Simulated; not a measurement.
# In4Fe4O12, a composed functional +U: a self-consistent calculation at fixed positions

Program: an electronic-structure code (development build), plane waves with its own PAW datasets. The cell is disordered. It was generated, and needn't be a real material.

## Input

Lengths are in Å, energies in eV and positions fractional. Keys for the starting density, mixing and convergence are left out.

```yaml
crystal:
  lattice:
    - [5.214808, -0.616532, 0.929811]
    - [-0.323538, 6.909691, 0.958157]
    - [0.02081, -1.527844, 6.336341]
  atoms:
    - { symbol: In, position: [0.015574, 0.834047, 0.68131] }
    - { symbol: In, position: [0.09953, 0.377327, 0.751264] }
    - { symbol: In, position: [0.165183, 0.986942, 0.280433] }
    - { symbol: In, position: [0.754748, 0.610337, 0.019624] }
    - { symbol: Fe, position: [0.66929, 0.633219, 0.45433], spin: 4.0 }
    - { symbol: Fe, position: [0.541914, 0.957177, 0.913701], spin: 4.0 }
    - { symbol: Fe, position: [0.44261, 0.110863, 0.587367], spin: 4.0 }
    - { symbol: Fe, position: [0.363418, 0.314607, 0.058238], spin: 4.0 }
    - { symbol: O, position: [0.604516, 0.085563, 0.23531] }
    - { symbol: O, position: [0.165826, 0.770018, 0.985398] }
    - { symbol: O, position: [0.363782, 0.69107, 0.740055] }
    - { symbol: O, position: [0.857216, 0.20181, 0.03539] }
    - { symbol: O, position: [0.140579, 0.344585, 0.388676] }
    - { symbol: O, position: [0.839371, 0.189253, 0.393948] }
    - { symbol: O, position: [0.717136, 0.380581, 0.631658] }
    - { symbol: O, position: [0.545139, 0.3277, 0.342479] }
    - { symbol: O, position: [0.912129, 0.398035, 0.234225] }
    - { symbol: O, position: [0.128778, 0.060186, 0.935831] }
    - { symbol: O, position: [0.845548, 0.939424, 0.09254] }
    - { symbol: O, position: [0.235756, 0.590864, 0.485164] }
kpoints:
  mp_grid: { grid: [4, 3, 3], shift: [0.5, 0.0, 0.5] }
magnetization:
  spin_polarized: true
scf:
  occupations: { method: fermi_dirac, width: 0.0181 }
hamiltonian:
  pseudopotentials: { kind: paw }
  xc: { exchange: { rpbe: 0.21, pbe: 0.79 }, correlation: pbe }
  hubbard:
    projectors: all-electron-ortho-atomic
    sites: [{ species: Fe, l: d, u_eff: 4.77 }]
basis:
  ecutwfc: 420
```

## Result

- Free energy: -47085.8486 eV per cell, -2354.2924 eV per atom (its zero depends on the PAW datasets)
- Energy extrapolated to zero smearing: -47085.8443 eV per cell
- Valence electrons: 188
- k-points at the start of the run: 18
- Spin: collinear
- Total spin moment of the cell: about 12.6 μB

Electrons near each atom are the smooth valence density's integral over a sphere (radii in Å: In 1.40, Fe 1.40, O 0.95). The spheres may overlap, only waves up to 11 Å⁻¹ are summed, and the values aren't ionic charges. The spin moments are the program's own, from other spheres that don't overlap.

| Atom | Electrons | Spin moment, μB |
|---|---|---|
| In 1 | 11.60 | 0.00 |
| In 2 | 11.46 | -0.02 |
| In 3 | 11.55 | -0.01 |
| In 4 | 11.54 | -0.01 |
| Fe 5 | 15.00 | 3.43 |
| Fe 6 | 15.21 | 3.35 |
| Fe 7 | 15.18 | 3.33 |
| Fe 8 | 15.10 | 3.32 |
| O 9 | 5.51 | -0.04 |
| O 10 | 5.55 | -0.04 |
| O 11 | 5.51 | -0.07 |
| O 12 | 5.46 | -0.18 |
| O 13 | 5.45 | 0.05 |
| O 14 | 5.47 | -0.51 |
| O 15 | 5.47 | -0.25 |
| O 16 | 5.49 | -0.21 |
| O 17 | 5.41 | -0.49 |
| O 18 | 5.57 | 0.07 |
| O 19 | 5.56 | 0.09 |
| O 20 | 5.48 | -0.01 |

Long-wave Fourier components of the smooth valence density, as its integral over the cell times exp(-iG·r), in electrons:

| h k l | d, Å | Re | Im |
|---|---|---|---|
| 0 1 0 | 6.900 | 8.42 | -14.4 |
| 0 0 1 | 6.369 | 4.48 | -0.34 |
| 1 0 0 | 5.188 | -7.81 | -1.48 |
| 0 1 -1 | 4.862 | 29.8 | -1.83 |
| 0 1 1 | 4.517 | -1.00 | 2.67 |
| 1 0 1 | 4.456 | 14.8 | -2.30 |
| 1 -1 0 | 4.406 | 3.26 | -16.5 |
| 1 -1 1 | 4.037 | -0.86 | -5.71 |
| 1 1 0 | 3.928 | -15.9 | -2.20 |
| 1 0 -1 | 3.695 | -7.81 | 0.23 |
| 1 1 1 | 3.506 | -10.8 | -2.99 |
| 0 2 0 | 3.450 | 1.99 | 1.04 |
| 1 -1 -1 | 3.316 | 7.96 | 20.6 |
| 1 1 -1 | 3.202 | -2.53 | 15.8 |

This state isn't known to be the ground state.
